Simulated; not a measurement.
# TlS2Co2, PBEsol with spin-orbit coupling: a self-consistent calculation at fixed positions

Program: an electronic-structure code (development build), plane waves with its own PAW datasets. The cell is a known structure type with other elements put in, then strained and with its atoms displaced. It was generated, and needn't be a real material.

## Input

Lengths are in Å, energies in eV and positions fractional. Keys for the starting density, mixing and convergence are left out.

```yaml
crystal:
  lattice:
    - [-0.011676, 3.803572, -0.000683]
    - [3.880504, -0.011676, 0.042118]
    - [1.860542, 1.897146, -6.251623]
  atoms:
    - { symbol: Tl, position: [0.98425, 0.99263, 0.022576] }
    - { symbol: S, position: [0.315604, 0.360669, 0.294354] }
    - { symbol: S, position: [0.685586, 0.683287, 0.675081] }
    - { symbol: Co, position: [0.760333, 0.25134, 0.508357], spin: 3, spin_axis: [0.27389, 0.27928, -0.92032] }
    - { symbol: Co, position: [0.227475, 0.71368, 0.522966], spin: 3, spin_axis: [0.27389, 0.27928, -0.92032] }
kpoints:
  mp_grid: { grid: [5, 5, 3], shift: [0.0, 0.0, 0.0] }
magnetization:
  noncollinear: true
  spin_orbit: true
scf:
  occupations: { method: fermi_dirac }
hamiltonian:
  pseudopotentials: { kind: paw_fr }
  xc: pbesol
basis:
  ecutwfc: 420
```

## Result

- Free energy: -23288.1596 eV per cell, -4657.6319 eV per atom (its zero depends on the PAW datasets)
- Energy extrapolated to zero smearing: -23288.0923 eV per cell
- Valence electrons: 59
- k-points at the start of the run: 75
- Spin: spinor wavefunctions
- Total spin moment of the cell: about (1.7, -0.2, 0.3) μB

Electrons near each atom are the smooth valence density's integral over a sphere (radii in Å: Tl 1.40, S 1.32, Co 1.39). The spheres may overlap, only waves up to 11 Å⁻¹ are summed, and the values aren't ionic charges. The spin moments are the program's own, under a smooth weight round each atom that overlaps its neighbours', so an atom can show some of a neighbour's spin and they needn't add up to the total.

| Atom | Electrons | Spin moment (x, y, z), μB |
|---|---|---|
| Tl 1 | 11.20 | 0.01, 0.00, 0.00 |
| S 2 | 5.39 | 0.07, -0.01, 0.01 |
| S 3 | 5.76 | 0.08, -0.01, 0.01 |
| Co 4 | 17.05 | 0.77, -0.09, 0.14 |
| Co 5 | 17.12 | 0.72, -0.08, 0.13 |

Long-wave Fourier components of the smooth valence density, as the integral over the cell of the density times exp(-iG·r), in electrons:

| h k l | d, Å | Re | Im |
|---|---|---|---|
| 0 0 1 | 6.271 | -24.0 | 1.19 |
| 0 1 0 | 3.730 | 1.47 | 0.53 |
| 0 1 1 | 3.683 | 6.18 | -0.60 |
| 1 0 1 | 3.640 | 1.84 | -0.68 |
| 1 0 0 | 3.640 | 8.37 | 0.93 |
| 0 0 2 | 3.136 | 28.0 | -7.81 |
| 0 1 -1 | 2.877 | 15.0 | 0.98 |
| 1 0 2 | 2.814 | 10.7 | -0.45 |
| 1 0 -1 | 2.813 | 7.10 | 0.56 |
| 0 1 2 | 2.812 | 9.97 | -1.20 |
| 1 -1 0 | 2.724 | -13.5 | 2.62 |
| 1 1 1 | 2.708 | -13.1 | -1.36 |
| 1 -1 1 | 2.514 | 27.1 | -4.51 |
| 1 1 0 | 2.500 | 25.4 | 4.36 |

This state isn't known to be the ground state.
